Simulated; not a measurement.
# Cu3SbS4, r2SCAN: a self-consistent calculation at fixed positions

Program: an electronic-structure code (development build), plane waves with its own PAW datasets. The cell matches entry 9011133 of the Crystallography Open Database, at 1.002 times its volume per atom.

## Input

Lengths are in Å, energies in eV and positions fractional. Keys for the starting density, mixing and convergence are left out.

```yaml
crystal:
  lattice:
    - [-2.6940573, 2.6940573, 5.38010998]
    - [2.6940573, -2.6940573, 5.38010998]
    - [2.6940573, 2.6940573, -5.38010998]
  atoms:
    - { symbol: Cu, position: [0.5, 0.5, 0.0] }
    - { symbol: Cu, position: [0.75, 0.25, 0.5] }
    - { symbol: Cu, position: [0.25, 0.75, 0.5] }
    - { symbol: Sb, position: [0.0, 0.0, 0.0] }
    - { symbol: S, position: [0.387, 0.387, 0.51] }
    - { symbol: S, position: [0.613, 0.123, 0.0] }
    - { symbol: S, position: [0.877, 0.877, 0.49] }
    - { symbol: S, position: [0.123, 0.613, 0.0] }
kpoints:
  mp_grid: { grid: [4, 4, 5], shift: [0.5, 0.5, 0.5] }
magnetization:
  spin_polarized: true
scf:
  occupations: { method: fermi_dirac, width: 0.0334 }
hamiltonian:
  pseudopotentials: { kind: paw }
  xc: r2scan
basis:
  ecutwfc: 500
```

## Result

- Free energy: -30018.5564 eV per cell, -3752.3196 eV per atom (its zero depends on the PAW datasets)
- Energy extrapolated to zero smearing: -30018.5563 eV per cell
- Valence electrons: 96
- k-points at the start of the run: 26
- Spin: collinear, with every site's spin moment under 0.01 μB

Electrons near each atom are the smooth valence density's integral over a sphere (radii in Å: Cu 1.40, Sb 1.40, S 1.32). The spheres may overlap, only waves up to 11 Å⁻¹ are summed, and the values aren't ionic charges.

| Atom | Electrons |
|---|---|
| Cu 1 | 18.67 |
| Cu 2 | 18.81 |
| Cu 3 | 18.81 |
| Sb 4 | 13.23 |
| S 5 | 5.47 |
| S 6 | 5.47 |
| S 7 | 5.47 |
| S 8 | 5.47 |

Long-wave Fourier components of the smooth valence density, as its integral over the cell times exp(-iG·r), in electrons:

| h k l | d, Å | Re | Im |
|---|---|---|---|
| 1 1 -1 | 5.380 | -6.73 | 0.00 |
| 0 1 0 | 4.818 | -5.67 | 0.00 |
| 0 1 -1 | 4.818 | -5.67 | 0.00 |
| 1 0 0 | 4.818 | -5.67 | 0.00 |
| 1 0 -1 | 4.818 | -5.67 | 0.00 |
| 0 0 1 | 3.810 | -5.69 | 0.00 |
| 1 -1 0 | 3.810 | -5.69 | 0.00 |
| 0 2 -1 | 3.109 | 53.4 | -11.0 |
| 1 1 0 | 3.109 | 53.4 | 11.0 |
| 1 1 -2 | 3.109 | 53.4 | 11.0 |
| 2 0 -1 | 3.109 | 53.4 | -11.0 |
| 1 2 -2 | 2.986 | -5.67 | 0.00 |
| 1 2 -1 | 2.986 | -5.67 | 0.00 |
| 2 1 -2 | 2.986 | -5.67 | 0.00 |

This state isn't known to be the ground state.
